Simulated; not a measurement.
# PrNi2Si2, r2SCAN: a self-consistent calculation at fixed positions

Program: an electronic-structure code (development build), plane waves with its own PAW datasets. The cell is strained, with displaced atoms. It was generated, and needn't be a real material.

## Input

Lengths are in Å, energies in eV and positions fractional. Keys for the starting density, mixing and convergence are left out.

```yaml
crystal:
  lattice:
    - [-0.020451, 3.929377, -0.003505]
    - [4.306957, -0.020451, 0.053393]
    - [2.079737, 1.958633, -4.978497]
  atoms:
    - { symbol: Pr, position: [0.007904, 0.018277, 0.991753] }
    - { symbol: Ni, position: [0.731457, 0.302982, 0.498061] }
    - { symbol: Ni, position: [0.212492, 0.744377, 0.508824] }
    - { symbol: Si, position: [0.416731, 0.43982, 0.203401] }
    - { symbol: Si, position: [0.528438, 0.551345, 0.779709] }
kpoints:
  mp_grid: { grid: [5, 5, 4], shift: [0.0, 0.0, 0.5] }
magnetization:
  spin_polarized: false
scf:
  occupations: { method: gaussian, width: 0.0414 }
  lower_state_search: standard
hamiltonian:
  pseudopotentials: { kind: paw }
  xc: r2scan
basis:
  ecutwfc: 500
```

## Result

- Free energy: -19918.2666 eV per cell, -3983.6533 eV per atom (its zero depends on the PAW datasets)
- Energy extrapolated to zero smearing: -19918.2623 eV per cell
- Valence electrons: 57
- k-points at the start of the run: 50
- Spin: not polarised

Electrons near each atom are the smooth valence density's integral over a sphere (radii in Å: Pr 1.40, Ni 1.38, Si 1.40). The spheres may overlap, only waves up to 11 Å⁻¹ are summed, and the values aren't ionic charges.

| Atom | Electrons |
|---|---|
| Pr 1 | 10.44 |
| Ni 2 | 17.73 |
| Ni 3 | 17.63 |
| Si 4 | 3.61 |
| Si 5 | 3.88 |

Long-wave Fourier components of the smooth valence density, as its integral over the cell times exp(-iG·r), in electrons:

| h k l | d, Å | Re | Im |
|---|---|---|---|
| 0 0 1 | 5.002 | -21.8 | 1.26 |
| 0 1 0 | 3.991 | -1.62 | -0.19 |
| 0 1 1 | 3.920 | 9.97 | -1.45 |
| 1 0 1 | 3.659 | 4.51 | -0.57 |
| 1 0 0 | 3.655 | 5.61 | -0.64 |
| 1 -1 0 | 2.917 | -18.1 | -7.93 |
| 1 1 1 | 2.888 | -19.6 | -0.32 |
| 0 1 -1 | 2.669 | 10.1 | -1.47 |
| 0 1 2 | 2.605 | 2.34 | 0.64 |
| 1 0 2 | 2.545 | 4.70 | 0.40 |
| 1 0 -1 | 2.541 | 1.93 | -0.89 |
| 1 -1 1 | 2.540 | 27.9 | 7.90 |
| 1 1 0 | 2.518 | 28.9 | 0.17 |
| 0 0 2 | 2.501 | 27.7 | -0.78 |

This state isn't known to be the ground state.
